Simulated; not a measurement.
# Ge4Ca2Cr4, PBEsol: a self-consistent calculation at fixed positions

Program: an electronic-structure code (development build), plane waves with its own PAW datasets. The cell is a known structure type with other elements put in, at an estimated volume. It was generated, and needn't be a real material.

## Input

Lengths are in Å, energies in eV and positions fractional. Keys for the starting density, mixing and convergence are left out.

```yaml
crystal:
  lattice:
    - [4.103338, 0.0, 0.0]
    - [0.0, 4.103338, 0.0]
    - [0.0, 0.0, 10.125649]
  atoms:
    - { symbol: Ge, position: [0.25, 0.25, 0.368] }
    - { symbol: Ge, position: [0.75, 0.75, 0.632] }
    - { symbol: Ca, position: [0.25, 0.25, 0.749] }
    - { symbol: Ca, position: [0.75, 0.75, 0.251] }
    - { symbol: Cr, position: [0.25, 0.25, 0.108] }
    - { symbol: Cr, position: [0.75, 0.75, 0.892] }
    - { symbol: Ge, position: [0.75, 0.25, 0.0] }
    - { symbol: Ge, position: [0.25, 0.75, 0.0] }
    - { symbol: Cr, position: [0.75, 0.25, 0.5] }
    - { symbol: Cr, position: [0.25, 0.75, 0.5] }
kpoints:
  mp_grid: { grid: [5, 5, 2], shift: [0.5, 0.5, 0.0] }
magnetization:
  spin_polarized: false
scf:
  occupations: { method: fermi_dirac, width: 0.0255 }
  lower_state_search: "off"
hamiltonian:
  pseudopotentials: { kind: paw }
  xc: pbesol
basis:
  ecutwfc: 420
```

## Result

- Free energy: -33995.8860 eV per cell, -3399.5886 eV per atom (its zero depends on the PAW datasets)
- Energy extrapolated to zero smearing: -33995.8555 eV per cell
- Valence electrons: 132
- k-points at the start of the run: 12
- Spin: not polarised

Electrons near each atom are the smooth valence density's integral over a sphere (radii in Å: Ge 1.40, Ca 1.40, Cr 1.40). The spheres may overlap, only waves up to 11 Å⁻¹ are summed, and the values aren't ionic charges.

| Atom | Electrons |
|---|---|
| Ge 1 | 13.33 |
| Ge 2 | 13.33 |
| Ca 3 | 8.58 |
| Ca 4 | 8.58 |
| Cr 5 | 13.76 |
| Cr 6 | 13.76 |
| Ge 7 | 13.53 |
| Ge 8 | 13.53 |
| Cr 9 | 13.50 |
| Cr 10 | 13.50 |

Long-wave Fourier components of the smooth valence density, as its integral over the cell times exp(-iG·r), in electrons:

| h k l | d, Å | Re | Im |
|---|---|---|---|
| 0 0 1 | 10.126 | 2.62 | 0.00 |
| 0 0 2 | 5.063 | 35.4 | 0.00 |
| 0 1 1 | 3.803 | -16.3 | 0.00 |
| 0 1 -1 | 3.803 | 16.3 | 0.00 |
| 1 0 1 | 3.803 | -16.3 | 0.00 |
| 1 0 -1 | 3.803 | 16.3 | 0.00 |
| 0 0 3 | 3.375 | 8.12 | 0.00 |
| 0 1 2 | 3.188 | 0.67 | 0.00 |
| 0 1 -2 | 3.188 | -0.67 | 0.00 |
| 1 0 2 | 3.188 | 0.67 | 0.00 |
| 1 0 -2 | 3.188 | -0.67 | 0.00 |
| 1 1 0 | 2.901 | -11.0 | 0.00 |
| 1 -1 0 | 2.901 | 11.0 | 0.00 |
| 1 1 1 | 2.789 | -0.54 | 0.00 |

This state isn't known to be the ground state.
